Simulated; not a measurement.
# Ti4C2S2, LDA: a self-consistent calculation at fixed positions

Program: an electronic-structure code (development build), plane waves with its own PAW datasets. The cell is strained, with displaced atoms. It was generated, and needn't be a real material.

## Input

Lengths are in Å, energies in eV and positions fractional. Keys for the starting density, mixing and convergence are left out.

```yaml
crystal:
  lattice:
    - [1.534491, 2.778646, 0.064717]
    - [-1.554722, 2.790326, 0.000593]
    - [0.223735, 0.131561, 10.991241]
  atoms:
    - { symbol: Ti, position: [0.348213, 0.357338, 0.102255] }
    - { symbol: Ti, position: [0.66323, 0.674755, 0.604372] }
    - { symbol: Ti, position: [0.348043, 0.320235, 0.394763] }
    - { symbol: Ti, position: [0.668076, 0.659594, 0.898702] }
    - { symbol: C, position: [0.020477, 0.987838, 0.001751] }
    - { symbol: C, position: [0.03987, 0.954482, 0.505393] }
    - { symbol: S, position: [0.685232, 0.677795, 0.256244] }
    - { symbol: S, position: [0.332625, 0.332758, 0.74879] }
kpoints:
  mp_grid: { grid: [7, 7, 2], shift: [0.0, 0.5, 0.0] }
magnetization:
  spin_polarized: true
  magnetic_field: -2.92
scf:
  occupations: { method: fermi_dirac }
hamiltonian:
  pseudopotentials: { kind: paw }
  xc: lda
basis:
  ecutwfc: 420
```

## Result

- Free energy: -12037.1857 eV per cell, -1504.6482 eV per atom (its zero depends on the PAW datasets)
- Energy extrapolated to zero smearing: -12037.1524 eV per cell
- Valence electrons: 68
- k-points at the start of the run: 50
- Spin: collinear, with every site's spin moment under 0.01 μB

Electrons near each atom are the smooth valence density's integral over a sphere (radii in Å: Ti 1.40, C 1.06, S 1.32). The spheres may overlap, only waves up to 11 Å⁻¹ are summed, and the values aren't ionic charges.

| Atom | Electrons |
|---|---|
| Ti 1 | 11.52 |
| Ti 2 | 11.60 |
| Ti 3 | 11.55 |
| Ti 4 | 11.53 |
| C 5 | 3.98 |
| C 6 | 3.92 |
| S 7 | 5.75 |
| S 8 | 5.72 |

Long-wave Fourier components of the smooth valence density, as its integral over the cell times exp(-iG·r), in electrons:

| h k l | d, Å | Re | Im |
|---|---|---|---|
| 0 0 2 | 5.491 | 8.55 | -0.01 |
| 0 0 3 | 3.661 | 1.43 | 0.28 |
| 1 1 0 | 2.784 | -10.3 | 0.88 |
| 0 0 4 | 2.745 | -14.3 | -0.70 |
| 1 1 1 | 2.714 | 12.4 | -0.35 |
| 0 1 0 | 2.709 | -11.5 | 1.17 |
| 1 0 0 | 2.691 | -12.2 | -0.08 |
| 1 1 -1 | 2.683 | -9.43 | 0.69 |
| 0 1 -1 | 2.646 | 8.51 | -0.27 |
| 1 0 1 | 2.643 | -9.45 | 0.72 |
| 0 1 1 | 2.615 | -11.3 | 0.09 |
| 1 0 -1 | 2.585 | 9.65 | -0.17 |
| 1 1 2 | 2.507 | 3.81 | -1.39 |
| 1 0 2 | 2.463 | 1.43 | -0.58 |

This state isn't known to be the ground state.
